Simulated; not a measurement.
# Ca2Sn2Si2O10, revPBE: a self-consistent calculation at fixed positions

Program: an electronic-structure code (development build), plane waves with its own PAW datasets. The cell is strained, with displaced atoms. It was generated, and needn't be a real material.

## Input

Lengths are in Å, energies in eV and positions fractional. Keys for the starting density, mixing and convergence are left out.

```yaml
crystal:
  lattice:
    - [-7.097206, 0.000968, -0.003817]
    - [-1.310771, -4.377503, 3.049324]
    - [-1.311975, 4.399702, 3.081027]
  atoms:
    - { symbol: Ca, position: [0.767183, 0.86476, 0.161057] }
    - { symbol: Ca, position: [0.244461, 0.151847, 0.870463] }
    - { symbol: Sn, position: [0.493821, 0.48442, 0.488385] }
    - { symbol: Sn, position: [0.98867, 0.458945, 0.500505] }
    - { symbol: Si, position: [0.25307, 0.797194, 0.168062] }
    - { symbol: Si, position: [0.748865, 0.192519, 0.838195] }
    - { symbol: O, position: [0.254888, 0.436948, 0.590927] }
    - { symbol: O, position: [0.731605, 0.571105, 0.425284] }
    - { symbol: O, position: [0.076643, 0.103509, 0.251825] }
    - { symbol: O, position: [0.406709, 0.758778, 0.913037] }
    - { symbol: O, position: [0.953864, 0.884695, 0.752408] }
    - { symbol: O, position: [0.577356, 0.267683, 0.080961] }
    - { symbol: O, position: [0.621065, 0.229932, 0.636059] }
    - { symbol: O, position: [0.861164, 0.383754, 0.817948] }
    - { symbol: O, position: [0.39592, 0.813163, 0.371389] }
    - { symbol: O, position: [0.129732, 0.64494, 0.191844] }
kpoints:
  mp_grid: { grid: [3, 4, 4], shift: [0.0, 0.5, 0.5] }
magnetization:
  spin_polarized: false
scf:
  occupations: { method: fermi_dirac }
  lower_state_search: "off"
hamiltonian:
  pseudopotentials: { kind: paw }
  xc: revpbe
basis:
  ecutwfc: 420
```

## Result

- Free energy: -22670.3428 eV per cell, -1416.8964 eV per atom (its zero depends on the PAW datasets)
- Energy extrapolated to zero smearing: -22670.3428 eV per cell
- Valence electrons: 116
- k-points at the start of the run: 24
- Spin: not polarised

Electrons near each atom are the smooth valence density's integral over a sphere (radii in Å: Ca 1.40, Sn 1.40, Si 1.40, O 0.95). The spheres may overlap, only waves up to 11 Å⁻¹ are summed, and the values aren't ionic charges.

| Atom | Electrons |
|---|---|
| Ca 1 | 8.42 |
| Ca 2 | 8.49 |
| Sn 3 | 13.51 |
| Sn 4 | 12.84 |
| Si 5 | 9.08 |
| Si 6 | 8.44 |
| O 7 | 5.90 |
| O 8 | 5.87 |
| O 9 | 5.91 |
| O 10 | 5.97 |
| O 11 | 5.70 |
| O 12 | 6.00 |
| O 13 | 5.94 |
| O 14 | 6.04 |
| O 15 | 5.83 |
| O 16 | 6.08 |

Long-wave Fourier components of the smooth valence density, as its integral over the cell times exp(-iG·r), in electrons:

| h k l | d, Å | Re | Im |
|---|---|---|---|
| 1 0 0 | 6.527 | -0.18 | -0.59 |
| 0 0 1 | 5.044 | -13.4 | -0.99 |
| 0 1 0 | 5.010 | -17.0 | -3.25 |
| 1 0 1 | 4.809 | 0.95 | -1.15 |
| 1 1 0 | 4.789 | 6.63 | -2.46 |
| 0 1 -1 | 4.388 | 12.8 | 4.28 |
| 1 1 -1 | 3.646 | 0.90 | 2.12 |
| 1 -1 1 | 3.638 | 1.80 | -4.36 |
| 1 0 -1 | 3.485 | 1.73 | -2.28 |
| 1 -1 0 | 3.470 | -0.82 | -2.03 |
| 1 1 1 | 3.322 | -0.15 | 2.42 |
| 2 0 0 | 3.263 | 4.91 | 0.87 |
| 2 0 1 | 3.259 | -26.4 | -0.89 |
| 2 1 0 | 3.256 | -24.7 | -1.61 |

This state isn't known to be the ground state.
